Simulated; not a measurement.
# Ag2YIn, r2SCAN: a self-consistent calculation at fixed positions

Program: an electronic-structure code (development build), plane waves with its own PAW datasets. The cell is strained, with displaced atoms. It was generated, and needn't be a real material.

## Input

Lengths are in Å, energies in eV and positions fractional. Keys for the starting density, mixing and convergence are left out.

```yaml
crystal:
  lattice:
    - [0.016049, 3.56949, 3.538376]
    - [3.320414, 0.088142, 3.466283]
    - [3.423184, 3.600167, -0.014628]
  atoms:
    - { symbol: Ag, position: [0.276135, 0.26585, 0.267017] }
    - { symbol: Ag, position: [0.774165, 0.691156, 0.788806] }
    - { symbol: "Y", position: [0.465134, 0.510405, 0.521457] }
    - { symbol: In, position: [0.962562, 0.962092, 0.038457] }
kpoints:
  mp_grid: { grid: [5, 5, 5], shift: [0.5, 0.5, 0.0] }
magnetization:
  spin_polarized: false
scf:
  occupations: { method: gaussian, width: 0.039 }
  lower_state_search: "off"
hamiltonian:
  pseudopotentials: { kind: paw }
  xc: r2scan
basis:
  ecutwfc: 500
```

## Result

- Free energy: -24680.6891 eV per cell, -6170.1723 eV per atom (its zero depends on the PAW datasets)
- Energy extrapolated to zero smearing: -24680.6886 eV per cell
- Valence electrons: 62
- k-points at the start of the run: 63
- Spin: not polarised

Electrons near each atom are the smooth valence density's integral over a sphere (radii in Å: Ag 1.40, Y 1.40, In 1.40). The spheres may overlap, only waves up to 11 Å⁻¹ are summed, and the values aren't ionic charges.

| Atom | Electrons |
|---|---|
| Ag 1 | 18.21 |
| Ag 2 | 18.18 |
| Y 3 | 8.89 |
| In 4 | 11.55 |

Long-wave Fourier components of the smooth valence density, as the integral over the cell of the density times exp(-iG·r), in electrons:

| h k l | d, Å | Re | Im |
|---|---|---|---|
| 0 0 1 | 4.064 | 4.30 | -1.68 |
| 1 1 1 | 4.038 | 7.29 | 1.00 |
| 1 0 0 | 4.013 | 2.22 | 0.70 |
| 0 1 0 | 3.904 | -4.56 | 1.71 |
| 1 0 1 | 3.539 | -11.7 | 9.69 |
| 1 1 0 | 3.508 | -13.5 | 5.50 |
| 0 1 1 | 3.361 | -12.8 | -0.12 |
| 2 1 1 | 2.513 | 29.7 | -3.68 |
| 1 1 2 | 2.481 | 30.1 | -8.33 |
| 0 1 -1 | 2.471 | 28.9 | 9.38 |
| 1 0 -1 | 2.459 | 30.4 | 4.55 |
| 1 2 1 | 2.397 | 28.1 | 1.32 |
| 1 -1 0 | 2.396 | 29.0 | -4.78 |
| 2 1 2 | 2.148 | 0.11 | 1.84 |

This state isn't known to be the ground state.
